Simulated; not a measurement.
# ZnNMn3, LDA +U: a self-consistent calculation at fixed positions

Program: an electronic-structure code (development build), plane waves with its own PAW datasets. The cell is a known structure type with other elements put in, at an estimated volume. It was generated, and needn't be a real material.

## Input

Lengths are in Å, energies in eV and positions fractional. Keys for the starting density, mixing and convergence are left out.

```yaml
crystal:
  lattice:
    - [3.96141457, 0.0, 0.0]
    - [0.0, 3.96141457, 0.0]
    - [0.0, 0.0, 3.96141457]
  atoms:
    - { symbol: Zn, position: [0.0, 0.0, 0.0] }
    - { symbol: "N", position: [0.5, 0.5, 0.5] }
    - { symbol: Mn, position: [0.0, 0.5, 0.5], spin: 4.5, spin_axis: [1.0, 0.0, 0.0] }
    - { symbol: Mn, position: [0.5, 0.0, 0.5], spin: 4.5, spin_axis: [-0.5, 0.86602, 0.0] }
    - { symbol: Mn, position: [0.5, 0.5, 0.0], spin: 4.5, spin_axis: [-0.49999, -0.86603, 0.0] }
kpoints:
  mp_grid: { grid: [5, 5, 5], shift: [0.0, 0.0, 0.0] }
magnetization:
  noncollinear: true
  spin_orbit: false
scf:
  occupations: { method: fermi_dirac }
hamiltonian:
  pseudopotentials: { kind: paw }
  xc: lda
  hubbard:
    projectors: all-electron-ortho-atomic
    sites: [{ species: Mn, l: d, u_eff: 3.6 }]
basis:
  ecutwfc: 420
```

## Result

- Free energy: -15137.8814 eV per cell, -3027.5763 eV per atom (its zero depends on the PAW datasets)
- Energy extrapolated to zero smearing: -15137.8412 eV per cell
- Valence electrons: 62
- k-points at the start of the run: 39
- Spin: spinor wavefunctions
- Total spin moment of the cell: about (0.0, 0.0, 0.0) μB

Electrons near each atom are the smooth valence density's integral over a sphere (radii in Å: Zn 1.40, N 1.02, Mn 1.40). The spheres may overlap, only waves up to 11 Å⁻¹ are summed, and the values aren't ionic charges. The spin moments are the program's own, under a smooth weight round each atom that overlaps its neighbours', so an atom can show some of a neighbour's spin and they needn't add up to the total.

| Atom | Electrons | Spin moment (x, y, z), μB |
|---|---|---|
| Zn 1 | 11.41 | 0.00, 0.00, 0.00 |
| N 2 | 5.16 | 0.00, 0.00, 0.00 |
| Mn 3 | 14.71 | 3.50, 0.00, 0.00 |
| Mn 4 | 14.71 | -1.75, 3.03, 0.00 |
| Mn 5 | 14.71 | -1.75, -3.03, 0.00 |

Eigenvalues of the Hubbard occupation matrices (spin and orbital together):

- Mn 3 3d: 0.12 0.12 0.15 0.17 0.31 0.86 0.97 0.97 0.98 0.98
- Mn 4 3d: 0.12 0.12 0.15 0.17 0.31 0.86 0.97 0.97 0.98 0.98
- Mn 5 3d: 0.12 0.12 0.15 0.17 0.31 0.86 0.97 0.97 0.98 0.98

Long-wave Fourier components of the smooth valence density, as its integral over the cell times exp(-iG·r), in electrons:

| h k l | d, Å | Re | Im |
|---|---|---|---|
| 0 0 1 | 3.961 | -6.22 | 0.00 |
| 0 1 0 | 3.961 | -6.22 | 0.00 |
| 1 0 0 | 3.961 | -6.22 | 0.00 |
| 0 1 1 | 2.801 | 1.38 | 0.00 |
| 0 1 -1 | 2.801 | 1.38 | 0.00 |
| 1 0 1 | 2.801 | 1.38 | 0.00 |
| 1 0 -1 | 2.801 | 1.38 | 0.00 |
| 1 1 0 | 2.801 | 1.38 | 0.00 |
| 1 -1 0 | 2.801 | 1.38 | 0.00 |
| 1 1 1 | 2.287 | 29.9 | 0.00 |
| 1 1 -1 | 2.287 | 29.9 | 0.00 |
| 1 -1 1 | 2.287 | 29.9 | 0.00 |
| 1 -1 -1 | 2.287 | 29.9 | 0.00 |
| 0 0 2 | 1.981 | 30.7 | 0.00 |

This state isn't known to be the ground state.
